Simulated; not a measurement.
# Al7As8, LDA: a self-consistent calculation at fixed positions

Program: an electronic-structure code (development build), plane waves with its own PAW datasets. The cell is a crystal's, with a point defect. It was generated, and needn't be a real material.

## Input

Lengths are in Å, energies in eV and positions fractional. Keys for the starting density, mixing and convergence are left out.

```yaml
crystal:
  lattice:
    - [0.0, 5.74014441, 5.74014441]
    - [5.74014441, 0.0, 5.74014441]
    - [5.74014441, 5.74014441, 0.0]
  atoms:
    - { symbol: Al, position: [0.0, 0.0, 0.5] }
    - { symbol: Al, position: [0.0, 0.5, 0.0] }
    - { symbol: Al, position: [0.0, 0.5, 0.5] }
    - { symbol: Al, position: [0.5, 0.0, 0.0] }
    - { symbol: Al, position: [0.5, 0.0, 0.5] }
    - { symbol: Al, position: [0.5, 0.5, 0.0] }
    - { symbol: Al, position: [0.5, 0.5, 0.5] }
    - { symbol: As, position: [0.131159381, 0.131159381, 0.131159381], spin: 0.5 }
    - { symbol: As, position: [0.131159381, 0.131159381, 0.606521858], spin: 0.5 }
    - { symbol: As, position: [0.131159381, 0.606521858, 0.131159381], spin: 0.5 }
    - { symbol: As, position: [0.125, 0.625, 0.625] }
    - { symbol: As, position: [0.606521858, 0.131159381, 0.131159381], spin: 0.5 }
    - { symbol: As, position: [0.625, 0.125, 0.625] }
    - { symbol: As, position: [0.625, 0.625, 0.125] }
    - { symbol: As, position: [0.625, 0.625, 0.625] }
kpoints:
  mp_grid: { grid: [3, 3, 3], shift: [0.0, 0.0, 0.0] }
magnetization:
  spin_polarized: true
scf:
  occupations: { method: gaussian, width: 0.0136 }
hamiltonian:
  pseudopotentials: { kind: paw }
  xc: lda
basis:
  ecutwfc: 420
total_charge: -1
```

## Result

- Free energy: -41777.0235 eV per cell, -2785.1349 eV per atom (its zero depends on the PAW datasets)
- Energy extrapolated to zero smearing: -41777.0223 eV per cell
- Valence electrons: 142
- k-points at the start of the run: 4
- Spin: collinear
- Total spin moment of the cell: about 1.2 μB

Electrons near each atom are the smooth valence density's integral over a sphere (radii in Å: Al 1.40, As 1.40). The spheres may overlap, only waves up to 11 Å⁻¹ are summed, and the values aren't ionic charges. The spin moments are the program's own, from other spheres that don't overlap.

| Atom | Electrons | Spin moment, μB |
|---|---|---|
| Al 1 | 2.19 | 0.00 |
| Al 2 | 2.19 | 0.00 |
| Al 3 | 2.19 | 0.00 |
| Al 4 | 2.19 | 0.00 |
| Al 5 | 2.19 | 0.00 |
| Al 6 | 2.19 | 0.00 |
| Al 7 | 2.15 | 0.00 |
| As 8 | 14.16 | 0.13 |
| As 9 | 14.16 | 0.13 |
| As 10 | 14.16 | 0.13 |
| As 11 | 14.30 | 0.00 |
| As 12 | 14.16 | 0.13 |
| As 13 | 14.30 | 0.00 |
| As 14 | 14.30 | 0.00 |
| As 15 | 14.30 | 0.00 |

Long-wave Fourier components of the smooth valence density, as its integral over the cell times exp(-iG·r), in electrons:

| h k l | d, Å | Re | Im |
|---|---|---|---|
| 0 0 1 | 6.628 | -4.14 | -2.39 |
| 0 1 0 | 6.628 | -4.14 | -2.39 |
| 1 0 0 | 6.628 | -4.14 | -2.39 |
| 1 1 1 | 6.628 | -4.14 | 2.39 |
| 0 1 1 | 5.740 | -5.93 | 0.00 |
| 1 0 1 | 5.740 | -5.93 | 0.00 |
| 1 1 0 | 5.740 | -5.93 | 0.00 |
| 1 2 1 | 4.059 | -0.75 | 0.00 |
| 2 1 1 | 4.059 | -0.75 | 0.00 |
| 0 1 -1 | 4.059 | -0.75 | 0.00 |
| 1 0 -1 | 4.059 | -0.75 | 0.00 |
| 1 1 2 | 4.059 | -0.75 | 0.00 |
| 1 -1 0 | 4.059 | -0.75 | 0.00 |
| 0 1 2 | 3.461 | -1.08 | 0.94 |

This state isn't known to be the ground state.
